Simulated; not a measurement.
# InSe, PBE: a self-consistent calculation at fixed positions

Program: an electronic-structure code (development build), plane waves with its own PAW datasets. The cell is a crystal's, with a point defect. It was generated, and needn't be a real material.

## Input

Lengths are in Å, energies in eV and positions fractional. Keys for the starting density, mixing and convergence are left out.

```yaml
crystal:
  lattice:
    - [0.032155, 2.958706, 2.950321]
    - [2.982671, 0.013406, 2.96907]
    - [2.979447, 2.974231, 0.01663]
  atoms:
    - { symbol: In, position: [0.983517, 0.023677, 0.001052] }
    - { symbol: Se, position: [0.505493, 0.497582, 0.483772] }
kpoints:
  mp_grid: { grid: [5, 5, 5], shift: [0.5, 0.0, 0.5] }
magnetization:
  spin_polarized: false
scf:
  occupations: { method: fermi_dirac }
  lower_state_search: "off"
hamiltonian:
  pseudopotentials: { kind: paw }
  xc: pbe
basis:
  ecutwfc: 420
```

## Result

- Free energy: -11067.8102 eV per cell, -5533.9051 eV per atom (its zero depends on the PAW datasets)
- Energy extrapolated to zero smearing: -11067.7972 eV per cell
- Valence electrons: 29
- k-points at the start of the run: 63
- Spin: not polarised

Electrons near each atom are the smooth valence density's integral over a sphere (radii in Å: In 1.40, Se 1.40). The spheres may overlap, only waves up to 11 Å⁻¹ are summed, and the values aren't ionic charges.

| Atom | Electrons |
|---|---|
| In 1 | 11.30 |
| Se 2 | 14.97 |

Long-wave Fourier components of the smooth valence density, as its integral over the cell times exp(-iG·r), in electrons:

| h k l | d, Å | Re | Im |
|---|---|---|---|
| 1 1 1 | 3.440 | -3.40 | -1.41 |
| 0 1 0 | 3.420 | -3.51 | -1.41 |
| 0 0 1 | 3.415 | -3.36 | -1.25 |
| 1 0 0 | 3.391 | -3.45 | 1.26 |
| 0 1 1 | 2.965 | 18.1 | 0.13 |
| 1 0 1 | 2.960 | 18.2 | 1.45 |
| 1 1 0 | 2.951 | 18.2 | -0.54 |
| 1 1 2 | 2.105 | 13.1 | 1.19 |
| 1 2 1 | 2.104 | 13.1 | -0.23 |
| 0 1 -1 | 2.091 | 13.1 | -1.42 |
| 2 1 1 | 2.089 | 13.1 | 0.65 |
| 1 -1 0 | 2.084 | 12.9 | 0.86 |
| 1 0 -1 | 2.079 | 13.0 | -0.54 |
| 1 2 2 | 1.797 | -2.83 | -2.19 |

This state isn't known to be the ground state.
